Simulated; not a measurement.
# Nd2Mn2As2O2, r2SCAN: a self-consistent calculation at fixed positions

Program: an electronic-structure code (development build), plane waves with its own PAW datasets. The cell is a known structure type with other elements put in, at an estimated volume. It was generated, and needn't be a real material.

## Input

Lengths are in Å, energies in eV and positions fractional. Keys for the starting density, mixing and convergence are left out.

```yaml
crystal:
  lattice:
    - [3.94354302, 0.0, 0.0]
    - [0.0, 3.94354302, 0.0]
    - [0.0, 0.0, 8.81684803]
  atoms:
    - { symbol: Nd, position: [0.25, 0.25, 0.1346] }
    - { symbol: Nd, position: [0.75, 0.75, 0.8654] }
    - { symbol: Mn, position: [0.75, 0.25, 0.5] }
    - { symbol: Mn, position: [0.25, 0.75, 0.5] }
    - { symbol: As, position: [0.25, 0.25, 0.6688] }
    - { symbol: As, position: [0.75, 0.75, 0.3312] }
    - { symbol: O, position: [0.75, 0.25, 0.0] }
    - { symbol: O, position: [0.25, 0.75, 0.0] }
kpoints:
  mp_grid: { grid: [5, 5, 2], shift: [0.0, 0.0, 0.5] }
magnetization:
  spin_polarized: false
scf:
  occupations: { method: fermi_dirac }
  lower_state_search: standard
hamiltonian:
  pseudopotentials: { kind: paw }
  xc: r2scan
basis:
  ecutwfc: 500
```

## Result

- Free energy: -33367.7889 eV per cell, -4170.9736 eV per atom (its zero depends on the PAW datasets)
- Energy extrapolated to zero smearing: -33367.3694 eV per cell
- Valence electrons: 100
- k-points at the start of the run: 25 (the crystal's symmetry wasn't imposed)
- Spin: not polarised

Electrons near each atom are the smooth valence density's integral over a sphere (radii in Å: Nd 1.40, Mn 1.40, As 1.40, O 0.95). The spheres may overlap, only waves up to 11 Å⁻¹ are summed, and the values aren't ionic charges.

| Atom | Electrons |
|---|---|
| Nd 1 | 11.60 |
| Nd 2 | 11.60 |
| Mn 3 | 14.57 |
| Mn 4 | 14.57 |
| As 5 | 14.31 |
| As 6 | 14.31 |
| O 7 | 5.76 |
| O 8 | 5.76 |

Long-wave Fourier components of the smooth valence density, as its integral over the cell times exp(-iG·r), in electrons:

| h k l | d, Å | Re | Im |
|---|---|---|---|
| 0 0 1 | 8.817 | -14.2 | 0.00 |
| 0 0 2 | 4.408 | 20.6 | 0.00 |
| 1 0 0 | 3.943 | -0.03 | 0.00 |
| 0 1 1 | 3.600 | 7.66 | 0.00 |
| 0 1 -1 | 3.600 | -7.66 | 0.00 |
| 1 0 1 | 3.600 | 7.64 | 0.00 |
| 1 0 -1 | 3.600 | -7.68 | 0.00 |
| 0 1 2 | 2.939 | -29.5 | 0.00 |
| 0 1 -2 | 2.939 | 29.5 | 0.00 |
| 1 0 2 | 2.939 | -29.5 | 0.00 |
| 1 0 -2 | 2.939 | 29.6 | 0.00 |
| 0 0 3 | 2.939 | -2.17 | 0.00 |
| 1 1 0 | 2.788 | -2.56 | 0.00 |
| 1 -1 0 | 2.788 | 2.56 | 0.00 |

This state isn't known to be the ground state.
